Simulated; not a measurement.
# Rb4Ga2As4, r2SCAN: a self-consistent calculation at fixed positions

Program: an electronic-structure code (development build), plane waves with its own PAW datasets. The cell is a known structure type with other elements put in, at an estimated volume. It was generated, and needn't be a real material.

## Input

Lengths are in Å, energies in eV and positions fractional. Keys for the starting density, mixing and convergence are left out.

```yaml
crystal:
  lattice:
    - [0.0, 0.0, 6.818132]
    - [6.862329, -3.660498, 3.409066]
    - [6.862329, 3.660498, -3.409066]
  atoms:
    - { symbol: Rb, position: [0.3417, 0.0125, 0.6959] }
    - { symbol: Rb, position: [0.6583, 0.9875, 0.3041] }
    - { symbol: Rb, position: [0.1583, 0.6959, 0.0125] }
    - { symbol: Rb, position: [0.8417, 0.3041, 0.9875] }
    - { symbol: Ga, position: [0.25, 0.5, 0.5] }
    - { symbol: Ga, position: [0.75, 0.5, 0.5] }
    - { symbol: As, position: [0.3189, 0.7838, 0.4216] }
    - { symbol: As, position: [0.6811, 0.2162, 0.5784] }
    - { symbol: As, position: [0.1811, 0.4216, 0.7838] }
    - { symbol: As, position: [0.8189, 0.5784, 0.2162] }
kpoints:
  mp_grid: { grid: [4, 3, 3], shift: [0.0, 0.5, 0.5] }
magnetization:
  spin_polarized: false
scf:
  occupations: { method: gaussian, width: 0.1643 }
  lower_state_search: "off"
hamiltonian:
  pseudopotentials: { kind: paw }
  xc: r2scan
basis:
  ecutwfc: 500
```

## Result

- Free energy: -40155.5530 eV per cell, -4015.5553 eV per atom (its zero depends on the PAW datasets)
- Energy extrapolated to zero smearing: -40155.4738 eV per cell
- Valence electrons: 122
- k-points at the start of the run: 14
- Spin: not polarised

Electrons near each atom are the smooth valence density's integral over a sphere (radii in Å: Rb 1.40, Ga 1.40, As 1.40). The spheres may overlap, only waves up to 11 Å⁻¹ are summed, and the values aren't ionic charges.

| Atom | Electrons |
|---|---|
| Rb 1 | 7.47 |
| Rb 2 | 7.47 |
| Rb 3 | 7.47 |
| Rb 4 | 7.47 |
| Ga 5 | 11.97 |
| Ga 6 | 11.97 |
| As 7 | 14.00 |
| As 8 | 14.00 |
| As 9 | 14.00 |
| As 10 | 14.00 |

Long-wave Fourier components of the smooth valence density, as its integral over the cell times exp(-iG·r), in electrons:

| h k l | d, Å | Re | Im |
|---|---|---|---|
| 0 1 1 | 6.862 | 31.5 | 0.00 |
| 0 1 0 | 6.460 | -32.3 | 0.00 |
| 0 0 1 | 6.460 | -32.3 | 0.00 |
| 1 2 0 | 4.035 | 23.4 | 0.00 |
| 1 0 -2 | 4.035 | -23.4 | 0.00 |
| 1 -1 -1 | 4.035 | 23.4 | 0.00 |
| 1 1 1 | 4.035 | -23.4 | 0.00 |
| 0 2 1 | 3.880 | -24.1 | 0.00 |
| 0 1 2 | 3.880 | -24.1 | 0.00 |
| 0 1 -1 | 3.660 | -18.0 | 0.00 |
| 0 2 2 | 3.431 | -34.5 | 0.00 |
| 2 1 -1 | 3.409 | 43.9 | 0.00 |
| 0 2 0 | 3.230 | 13.0 | 0.00 |
| 0 0 2 | 3.230 | 13.0 | 0.00 |

This state isn't known to be the ground state.
